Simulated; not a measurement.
# Dy2B4O8Br2, PBE: a self-consistent calculation at fixed positions

Program: an electronic-structure code (development build), plane waves with its own PAW datasets. The cell is a known structure type with other elements put in, then strained and with its atoms displaced. It was generated, and needn't be a real material.

## Input

Lengths are in Å, energies in eV and positions fractional. Keys for the starting density, mixing and convergence are left out.

```yaml
crystal:
  lattice:
    - [4.17826, 0.031582, 0.009682]
    - [2.054987, 6.424603, 0.009065]
    - [0.138426, 1.163516, 8.127673]
  atoms:
    - { symbol: Dy, position: [0.214581, 0.041972, 0.235301] }
    - { symbol: Dy, position: [0.823469, 0.939168, 0.777836] }
    - { symbol: B, position: [0.457143, 0.428344, 0.188963] }
    - { symbol: B, position: [0.550625, 0.55912, 0.80048] }
    - { symbol: O, position: [0.843651, 0.872634, 0.049938] }
    - { symbol: O, position: [0.121167, 0.159663, 0.951627] }
    - { symbol: O, position: [0.636281, 0.224936, 0.210474] }
    - { symbol: O, position: [0.360977, 0.761933, 0.768887] }
    - { symbol: O, position: [0.527287, 0.630131, 0.180478] }
    - { symbol: O, position: [0.469364, 0.370812, 0.818036] }
    - { symbol: B, position: [0.807878, 0.663352, 0.147746] }
    - { symbol: B, position: [0.178702, 0.34741, 0.848183] }
    - { symbol: O, position: [0.113696, 0.444126, 0.173075] }
    - { symbol: O, position: [0.939418, 0.556023, 0.807677] }
    - { symbol: Br, position: [0.834667, 0.821589, 0.469578] }
    - { symbol: Br, position: [0.103107, 0.199755, 0.556862] }
kpoints:
  mp_grid: { grid: [5, 3, 3], shift: [0.5, 0.5, 0.5] }
magnetization:
  spin_polarized: false
scf:
  occupations: { method: fermi_dirac }
  lower_state_search: "off"
hamiltonian:
  pseudopotentials: { kind: paw }
  xc: pbe
basis:
  ecutwfc: 420
```

## Result

- Free energy: -31948.2649 eV per cell, -1996.7666 eV per atom (its zero depends on the PAW datasets)
- Energy extrapolated to zero smearing: -31947.4465 eV per cell
- Valence electrons: 114
- k-points at the start of the run: 23
- Spin: not polarised

Electrons near each atom are the smooth valence density's integral over a sphere (radii in Å: Dy 1.40, B 1.15, O 0.95, Br 1.40). The spheres may overlap, only waves up to 11 Å⁻¹ are summed, and the values aren't ionic charges.

| Atom | Electrons |
|---|---|
| Dy 1 | 17.69 |
| Dy 2 | 17.83 |
| B 3 | 4.99 |
| B 4 | 4.61 |
| O 5 | 5.67 |
| O 6 | 5.69 |
| O 7 | 5.88 |
| O 8 | 5.89 |
| O 9 | 6.05 |
| O 10 | 6.10 |
| B 11 | 4.41 |
| B 12 | 5.00 |
| O 13 | 5.86 |
| O 14 | 5.85 |
| Br 15 | 6.15 |
| Br 16 | 6.13 |

Long-wave Fourier components of the smooth valence density, as its integral over the cell times exp(-iG·r), in electrons:

| h k l | d, Å | Re | Im |
|---|---|---|---|
| 0 0 1 | 8.127 | 20.5 | 1.31 |
| 0 1 0 | 6.344 | 20.6 | 0.88 |
| 0 1 1 | 5.386 | -13.9 | -2.78 |
| 0 1 -1 | 4.688 | 8.20 | 0.95 |
| 0 0 2 | 4.063 | -39.5 | -1.27 |
| 1 0 0 | 3.969 | 12.2 | -0.85 |
| 1 1 0 | 3.967 | -3.35 | 1.58 |
| 0 1 2 | 3.667 | -6.88 | -0.30 |
| 1 1 1 | 3.658 | -20.3 | 4.32 |
| 1 0 -1 | 3.602 | 17.0 | -4.97 |
| 1 0 1 | 3.531 | -15.7 | 5.16 |
| 1 1 -1 | 3.479 | 20.0 | 1.10 |
| 0 1 -2 | 3.220 | -5.63 | -3.77 |
| 0 2 0 | 3.172 | 12.1 | 2.98 |

This state isn't known to be the ground state.
